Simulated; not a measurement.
# Br4Zn8N4, r2SCAN: a self-consistent calculation at fixed positions

Program: an electronic-structure code (development build), plane waves with its own PAW datasets. The cell is strained, with displaced atoms. It was generated, and needn't be a real material.

## Input

Lengths are in Å, energies in eV and positions fractional. Keys for the starting density, mixing and convergence are left out.

```yaml
crystal:
  lattice:
    - [6.195342, 0.158919, 0.158106]
    - [0.195393, 7.661084, 0.146797]
    - [0.154853, 0.116938, 5.919684]
  atoms:
    - { symbol: Br, position: [0.417823, 0.378983, 0.376261] }
    - { symbol: Br, position: [0.57373, 0.620624, 0.875707] }
    - { symbol: Br, position: [0.077523, 0.878291, 0.873154] }
    - { symbol: Br, position: [0.919763, 0.115852, 0.374222] }
    - { symbol: Zn, position: [0.63384, 0.684545, 0.349849] }
    - { symbol: Zn, position: [0.374567, 0.31787, 0.845427] }
    - { symbol: Zn, position: [0.868607, 0.18174, 0.838947] }
    - { symbol: Zn, position: [0.135421, 0.822514, 0.348943] }
    - { symbol: Zn, position: [0.482338, 0.96818, 0.655755] }
    - { symbol: Zn, position: [0.523152, 0.033458, 0.155623] }
    - { symbol: Zn, position: [0.017473, 0.468846, 0.154426] }
    - { symbol: Zn, position: [0.977316, 0.532985, 0.660467] }
    - { symbol: "N", position: [0.429023, 0.875937, 0.373956] }
    - { symbol: "N", position: [0.566422, 0.12006, 0.870905] }
    - { symbol: "N", position: [0.06813, 0.375845, 0.875768] }
    - { symbol: "N", position: [0.928953, 0.623488, 0.371892] }
kpoints:
  mp_grid: { grid: [3, 3, 3], shift: [0.5, 0.5, 0.0] }
magnetization:
  spin_polarized: false
scf:
  occupations: { method: gaussian, width: 0.1508 }
  lower_state_search: "off"
hamiltonian:
  pseudopotentials: { kind: paw }
  xc: r2scan
basis:
  ecutwfc: 500
```

## Result

- Free energy: -39323.7933 eV per cell, -2457.7371 eV per atom (its zero depends on the PAW datasets)
- Energy extrapolated to zero smearing: -39323.7933 eV per cell
- Valence electrons: 144
- k-points at the start of the run: 14
- Spin: not polarised

Electrons near each atom are the smooth valence density's integral over a sphere (radii in Å: Br 1.40, Zn 1.40, N 1.02). The spheres may overlap, only waves up to 11 Å⁻¹ are summed, and the values aren't ionic charges.

| Atom | Electrons |
|---|---|
| Br 1 | 6.12 |
| Br 2 | 6.13 |
| Br 3 | 6.14 |
| Br 4 | 6.15 |
| Zn 5 | 11.70 |
| Zn 6 | 11.65 |
| Zn 7 | 11.44 |
| Zn 8 | 11.51 |
| Zn 9 | 11.70 |
| Zn 10 | 11.97 |
| Zn 11 | 11.92 |
| Zn 12 | 11.92 |
| N 13 | 5.06 |
| N 14 | 5.08 |
| N 15 | 5.06 |
| N 16 | 5.05 |

Long-wave Fourier components of the smooth valence density, as its integral over the cell times exp(-iG·r), in electrons:

| h k l | d, Å | Re | Im |
|---|---|---|---|
| 0 1 0 | 7.649 | 0.62 | 0.18 |
| 1 0 0 | 6.183 | -0.41 | 0.69 |
| 0 0 1 | 5.911 | -0.48 | 0.79 |
| 1 1 0 | 4.930 | -26.6 | 0.15 |
| 0 1 1 | 4.763 | 21.9 | -24.7 |
| 1 -1 0 | 4.696 | -26.6 | -0.38 |
| 0 1 -1 | 4.596 | -23.4 | -23.9 |
| 1 0 1 | 4.384 | -0.25 | -0.17 |
| 1 0 -1 | 4.169 | 0.44 | 0.00 |
| 1 1 1 | 3.911 | -5.71 | 9.26 |
| 0 2 0 | 3.825 | 11.5 | 0.18 |
| 1 -1 1 | 3.705 | -5.59 | 7.87 |
| 1 1 -1 | 3.672 | 4.91 | 8.50 |
| 1 -1 -1 | 3.650 | 4.47 | 8.43 |

This state isn't known to be the ground state.
